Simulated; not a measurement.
# Te2Ni2, a composed functional: a self-consistent calculation at fixed positions

Program: an electronic-structure code (development build), plane waves with its own PAW datasets. The cell matches entry 1537891 of the Crystallography Open Database, at 1.006 times its volume per atom.

## Input

Lengths are in Å, energies in eV and positions fractional. Keys for the starting density, mixing and convergence are left out.

```yaml
crystal:
  lattice:
    - [1.98119, 3.431522, 0.0]
    - [-1.98119, 3.431522, 0.0]
    - [0.0, 0.0, 5.369001]
  atoms:
    - { symbol: Te, position: [0.3333, 0.3334, 0.25] }
    - { symbol: Te, position: [0.6666, 0.6667, 0.75] }
    - { symbol: Ni, position: [0.0, 0.0, 0.0] }
    - { symbol: Ni, position: [0.0, 0.0, 0.5] }
kpoints:
  mp_grid: { grid: [4, 4, 2], shift: [0, 0, 0] }
magnetization:
  spin_polarized: false
scf:
  occupations: { method: fermi_dirac }
hamiltonian:
  pseudopotentials: { kind: paw }
  xc:
    exchange: pbe
    correlation: pbe
    exx: [{ coeff: 0.344, omega: 0.748 }, { coeff: 0.085 }]
basis:
  ecutwfc: 420
```

## Result

The hybrid ran on the mesh above. Its free energy and density were then corrected to a 5×5×4 mesh, by adding the change that a PBE run showed between the two meshes.

- Free energy: -25646.0922 eV per cell, -6411.5231 eV per atom (its zero depends on the PAW datasets)
- Valence electrons: 68
- k-points at the start of the run: 14
- Spin: not polarised

Electrons near each atom are the smooth valence density's integral over a sphere (radii in Å: Te 1.40, Ni 1.38). The spheres may overlap, only waves up to 11 Å⁻¹ are summed, and the values aren't ionic charges.

| Atom | Electrons |
|---|---|
| Te 1 | 14.17 |
| Te 2 | 14.17 |
| Ni 3 | 17.81 |
| Ni 4 | 17.81 |

Long-wave Fourier components of the smooth valence density, as its integral over the cell times exp(-iG·r), in electrons:

| h k l | d, Å | Re | Im |
|---|---|---|---|
| 1 1 0 | 3.432 | 18.6 | 0.00 |
| 1 0 0 | 3.432 | 18.6 | 0.00 |
| 0 1 0 | 3.432 | 18.6 | 0.00 |
| 1 1 1 | 2.891 | 15.7 | 0.00 |
| 1 1 -1 | 2.891 | -15.7 | 0.00 |
| 1 0 1 | 2.891 | -15.7 | 0.00 |
| 1 0 -1 | 2.891 | 15.7 | 0.00 |
| 0 1 1 | 2.891 | -15.7 | 0.00 |
| 0 1 -1 | 2.891 | 15.7 | 0.00 |
| 0 0 2 | 2.684 | 9.06 | 0.00 |
| 1 1 2 | 2.114 | 28.5 | 0.00 |
| 1 1 -2 | 2.114 | 28.5 | 0.00 |
| 0 1 2 | 2.114 | 28.4 | 0.00 |
| 0 1 -2 | 2.114 | 28.4 | 0.00 |

This state isn't known to be the ground state.
